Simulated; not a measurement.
# SnK2Cl6, r2SCAN with spin-orbit coupling: a self-consistent calculation at fixed positions

Program: an electronic-structure code (development build), plane waves with its own PAW datasets. The cell is strained, with displaced atoms. It was generated, and needn't be a real material.

## Input

Lengths are in Å, energies in eV and positions fractional. Keys for the starting density, mixing and convergence are left out.

```yaml
crystal:
  lattice:
    - [0.025304, 4.953827, 4.823284]
    - [5.142954, -0.016644, 4.865232]
    - [5.072905, 4.925726, 0.053404]
  atoms:
    - { symbol: Sn, position: [0.006534, 0.985035, 0.012902] }
    - { symbol: K, position: [0.238095, 0.232503, 0.256799] }
    - { symbol: K, position: [0.748856, 0.753062, 0.756267] }
    - { symbol: Cl, position: [0.769229, 0.232614, 0.239233] }
    - { symbol: Cl, position: [0.236499, 0.759968, 0.251162] }
    - { symbol: Cl, position: [0.246599, 0.771431, 0.758546] }
    - { symbol: Cl, position: [0.765424, 0.249856, 0.780706] }
    - { symbol: Cl, position: [0.236236, 0.20687, 0.769267] }
    - { symbol: Cl, position: [0.741791, 0.74363, 0.29123] }
kpoints:
  mp_grid: { grid: [3, 3, 3], shift: [0.0, 0.0, 0.5] }
magnetization:
  noncollinear: true
  spin_orbit: true
scf:
  occupations: { method: fermi_dirac }
hamiltonian:
  pseudopotentials: { kind: paw_fr }
  xc: r2scan
basis:
  ecutwfc: 500
```

## Result

- Free energy: -15625.8361 eV per cell, -1736.2040 eV per atom (its zero depends on the PAW datasets)
- Energy extrapolated to zero smearing: -15625.8361 eV per cell
- Valence electrons: 74
- k-points at the start of the run: 14
- Spin: spinor wavefunctions, with every site's spin moment under 0.01 μB

Electrons near each atom are the smooth valence density's integral over a sphere (radii in Å: Sn 1.40, K 1.40, Cl 1.28). The spheres may overlap, only waves up to 11 Å⁻¹ are summed, and the values aren't ionic charges.

| Atom | Electrons |
|---|---|
| Sn 1 | 12.63 |
| K 2 | 7.78 |
| K 3 | 7.78 |
| Cl 4 | 6.28 |
| Cl 5 | 6.31 |
| Cl 6 | 6.28 |
| Cl 7 | 6.30 |
| Cl 8 | 6.41 |
| Cl 9 | 6.25 |

Long-wave Fourier components of the smooth valence density, as the integral over the cell of the density times exp(-iG·r), in electrons:

| h k l | d, Å | Re | Im |
|---|---|---|---|
| 0 1 0 | 5.764 | 15.6 | 1.26 |
| 1 1 1 | 5.740 | 15.5 | -0.63 |
| 1 0 0 | 5.700 | 14.1 | -0.43 |
| 0 0 1 | 5.658 | 12.4 | -0.90 |
| 0 1 1 | 5.094 | 8.09 | -1.69 |
| 1 0 1 | 4.948 | 8.13 | -1.99 |
| 1 1 0 | 4.817 | 8.37 | -4.08 |
| 1 -1 0 | 3.565 | 11.9 | -1.93 |
| 1 2 1 | 3.534 | 12.3 | -0.76 |
| 1 1 2 | 3.534 | 11.9 | 0.17 |
| 1 0 -1 | 3.467 | 12.0 | 0.36 |
| 2 1 1 | 3.456 | 12.1 | -0.22 |
| 0 1 -1 | 3.447 | 12.1 | -1.07 |
| 0 2 1 | 3.071 | 6.58 | 1.12 |

This state isn't known to be the ground state.
